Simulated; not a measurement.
# Ru2As4, PBEsol: a self-consistent calculation at fixed positions

Program: an electronic-structure code (development build), plane waves with its own PAW datasets. The cell is a known structure type with other elements put in, then strained and with its atoms displaced. It was generated, and needn't be a real material.

## Input

Lengths are in Å, energies in eV and positions fractional. Keys for the starting density, mixing and convergence are left out.

```yaml
crystal:
  lattice:
    - [5.372354, 0.016822, -0.021576]
    - [0.019369, 6.204655, 0.009946]
    - [-0.012105, 0.004847, 3.029228]
  atoms:
    - { symbol: Ru, position: [0.031069, 0.97735, 0.017635] }
    - { symbol: Ru, position: [0.521105, 0.530473, 0.523397] }
    - { symbol: As, position: [0.131217, 0.378326, 0.019197] }
    - { symbol: As, position: [0.841657, 0.604616, 0.036353] }
    - { symbol: As, position: [0.653838, 0.129113, 0.493373] }
    - { symbol: As, position: [0.369409, 0.876941, 0.539937] }
kpoints:
  mp_grid: { grid: [4, 3, 6], shift: [0.0, 0.5, 0.5] }
magnetization:
  spin_polarized: false
scf:
  occupations: { method: fermi_dirac }
  lower_state_search: "off"
hamiltonian:
  pseudopotentials: { kind: paw }
  xc: pbesol
basis:
  ecutwfc: 420
```

## Result

- Free energy: -30885.1712 eV per cell, -5147.5285 eV per atom (its zero depends on the PAW datasets)
- Energy extrapolated to zero smearing: -30885.1516 eV per cell
- Valence electrons: 92
- k-points at the start of the run: 36
- Spin: not polarised

Electrons near each atom are the smooth valence density's integral over a sphere (radii in Å: Ru 1.40, As 1.40). The spheres may overlap, only waves up to 11 Å⁻¹ are summed, and the values aren't ionic charges.

| Atom | Electrons |
|---|---|
| Ru 1 | 15.25 |
| Ru 2 | 15.48 |
| As 3 | 14.36 |
| As 4 | 14.79 |
| As 5 | 14.24 |
| As 6 | 14.66 |

Long-wave Fourier components of the smooth valence density, as its integral over the cell times exp(-iG·r), in electrons:

| h k l | d, Å | Re | Im |
|---|---|---|---|
| 0 1 0 | 6.205 | -1.33 | 3.27 |
| 1 0 0 | 5.372 | -0.48 | 1.71 |
| 1 1 0 | 4.074 | 3.20 | -7.96 |
| 1 -1 0 | 4.049 | 1.11 | -2.01 |
| 0 2 0 | 3.102 | 21.3 | -0.63 |
| 0 0 1 | 3.029 | 0.01 | -1.06 |
| 0 1 1 | 2.725 | -11.3 | 0.82 |
| 0 1 -1 | 2.719 | -8.26 | -2.53 |
| 1 2 0 | 2.694 | 31.5 | 6.54 |
| 2 0 0 | 2.686 | 7.80 | -5.79 |
| 1 -2 0 | 2.679 | -27.6 | -5.29 |
| 1 0 -1 | 2.648 | 36.5 | 2.36 |
| 1 0 1 | 2.630 | 41.4 | -8.38 |
| 2 1 0 | 2.471 | -21.5 | 2.25 |

This state isn't known to be the ground state.
